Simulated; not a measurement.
# SbAlBa2, r2SCAN: a self-consistent calculation at fixed positions

Program: an electronic-structure code (development build), plane waves with its own PAW datasets. The cell is a known structure type with other elements put in, at an estimated volume. It was generated, and needn't be a real material.

## Input

Lengths are in Å, energies in eV and positions fractional. Keys for the starting density, mixing and convergence are left out.

```yaml
crystal:
  lattice:
    - [2.285687, 3.958923, 0.0]
    - [-2.285687, 3.958923, 0.0]
    - [-2.285687, 1.319638, 7.472534]
  atoms:
    - { symbol: Sb, position: [0.5, 0.0, 0.5] }
    - { symbol: Al, position: [0.0, 0.0, 0.0] }
    - { symbol: Ba, position: [0.245, 0.51, 0.735] }
    - { symbol: Ba, position: [0.755, 0.49, 0.265] }
kpoints:
  mp_grid: { grid: [5, 5, 3], shift: [0.0, 0.0, 0.5] }
magnetization:
  spin_polarized: false
scf:
  occupations: { method: gaussian, width: 0.0725 }
  lower_state_search: "off"
hamiltonian:
  pseudopotentials: { kind: paw }
  xc: r2scan
basis:
  ecutwfc: 500
```

## Result

- Free energy: -18968.5653 eV per cell, -4742.1413 eV per atom (its zero depends on the PAW datasets)
- Energy extrapolated to zero smearing: -18968.5598 eV per cell
- Valence electrons: 38
- k-points at the start of the run: 24
- Spin: not polarised

Electrons near each atom are the smooth valence density's integral over a sphere (radii in Å: Sb 1.40, Al 1.40, Ba 1.40). The spheres may overlap, only waves up to 11 Å⁻¹ are summed, and the values aren't ionic charges.

| Atom | Electrons |
|---|---|
| Sb 1 | 13.38 |
| Al 2 | 1.81 |
| Ba 3 | 7.48 |
| Ba 4 | 7.48 |

Long-wave Fourier components of the smooth valence density, as its integral over the cell times exp(-iG·r), in electrons:

| h k l | d, Å | Re | Im |
|---|---|---|---|
| 0 0 1 | 7.473 | -13.0 | 0.00 |
| 0 1 1 | 3.899 | -9.55 | 0.00 |
| 1 1 0 | 3.899 | -9.56 | 0.00 |
| 1 0 0 | 3.899 | -9.56 | 0.00 |
| 0 0 2 | 3.736 | 2.23 | 0.00 |
| 0 1 0 | 3.733 | 1.90 | 0.00 |
| 1 1 1 | 3.733 | 1.91 | 0.00 |
| 1 0 -1 | 3.733 | 1.91 | 0.00 |
| 0 1 2 | 3.233 | 17.8 | 0.00 |
| 1 1 -1 | 3.233 | 17.8 | 0.00 |
| 1 0 1 | 3.233 | 17.8 | 0.00 |
| 0 1 -1 | 2.968 | -7.33 | 0.00 |
| 1 1 2 | 2.968 | -7.32 | 0.00 |
| 1 0 -2 | 2.968 | -7.32 | 0.00 |

This state isn't known to be the ground state.
